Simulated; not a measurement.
# LuAl8Fe4, a composed functional: a self-consistent calculation at fixed positions

Program: an electronic-structure code (development build), plane waves with its own PAW datasets. The cell is strained, with displaced atoms. It was generated, and needn't be a real material.

## Input

Lengths are in Å, energies in eV and positions fractional. Keys for the starting density, mixing and convergence are left out.

```yaml
crystal:
  lattice:
    - [-0.013605, -0.037142, 5.09472]
    - [4.39941, -4.421372, 2.567718]
    - [4.45172, 4.460077, -2.591252]
  atoms:
    - { symbol: Lu, position: [0.018413, 0.014618, 0.972596] }
    - { symbol: Al, position: [0.47615, 0.810544, 0.799208] }
    - { symbol: Al, position: [0.278556, 0.217, 0.761172] }
    - { symbol: Al, position: [0.579332, 0.149269, 0.22677] }
    - { symbol: Al, position: [0.655336, 0.793332, 0.184242] }
    - { symbol: Al, position: [0.009102, 0.382436, 0.347568] }
    - { symbol: Al, position: [0.30768, 0.678867, 0.335584] }
    - { symbol: Al, position: [0.018421, 0.62004, 0.614163] }
    - { symbol: Al, position: [0.718856, 0.316988, 0.680769] }
    - { symbol: Fe, position: [0.522115, 0.039867, 0.533379] }
    - { symbol: Fe, position: [0.488418, 0.5027, 0.002903] }
    - { symbol: Fe, position: [0.021909, 0.99532, 0.480056] }
    - { symbol: Fe, position: [0.021521, 0.492883, 0.041543] }
kpoints:
  mp_grid: { grid: [4, 3, 3], shift: [0.0, 0.0, 0.0] }
magnetization:
  spin_polarized: false
scf:
  occupations: { method: tetrahedron }
  lower_state_search: "off"
hamiltonian:
  pseudopotentials: { kind: paw }
  xc:
    exchange: { pbe: { weight: 1.0, kappa: 1.187, mu: 0.195 } }
    correlation: pbe
basis:
  ecutwfc: 420
```

## Result

- Free energy: -36884.6454 eV per cell, -2837.2804 eV per atom (its zero depends on the PAW datasets)
- Valence electrons: 113
- k-points at the start of the run: 19
- Spin: not polarised

Electrons near each atom are the smooth valence density's integral over a sphere (radii in Å: Lu 1.40, Al 1.40, Fe 1.40). The spheres may overlap, only waves up to 11 Å⁻¹ are summed, and the values aren't ionic charges.

| Atom | Electrons |
|---|---|
| Lu 1 | 22.97 |
| Al 2 | 2.33 |
| Al 3 | 2.55 |
| Al 4 | 2.49 |
| Al 5 | 2.57 |
| Al 6 | 2.40 |
| Al 7 | 2.18 |
| Al 8 | 2.21 |
| Al 9 | 2.30 |
| Fe 10 | 15.93 |
| Fe 11 | 15.76 |
| Fe 12 | 16.02 |
| Fe 13 | 15.81 |

Long-wave Fourier components of the smooth valence density, as its integral over the cell times exp(-iG·r), in electrons:

| h k l | d, Å | Re | Im |
|---|---|---|---|
| 0 0 1 | 6.283 | 19.3 | 0.86 |
| 0 1 0 | 6.229 | 20.2 | -5.50 |
| 1 1 -1 | 4.442 | 17.4 | -9.00 |
| 0 1 1 | 4.425 | -28.5 | 9.31 |
| 1 0 -1 | 4.425 | 16.5 | -0.47 |
| 0 1 -1 | 4.422 | -32.7 | -6.99 |
| 1 1 0 | 4.405 | 18.5 | 0.99 |
| 1 0 0 | 4.387 | 18.7 | -5.13 |
| 1 1 -2 | 3.155 | 14.8 | -17.8 |
| 1 0 -2 | 3.149 | 14.5 | -12.5 |
| 0 0 2 | 3.142 | 57.7 | -2.42 |
| 1 2 -1 | 3.134 | 13.5 | -8.66 |
| 1 2 0 | 3.121 | 19.4 | 0.06 |
| 1 -1 -1 | 3.116 | 17.0 | 3.87 |

This state isn't known to be the ground state.
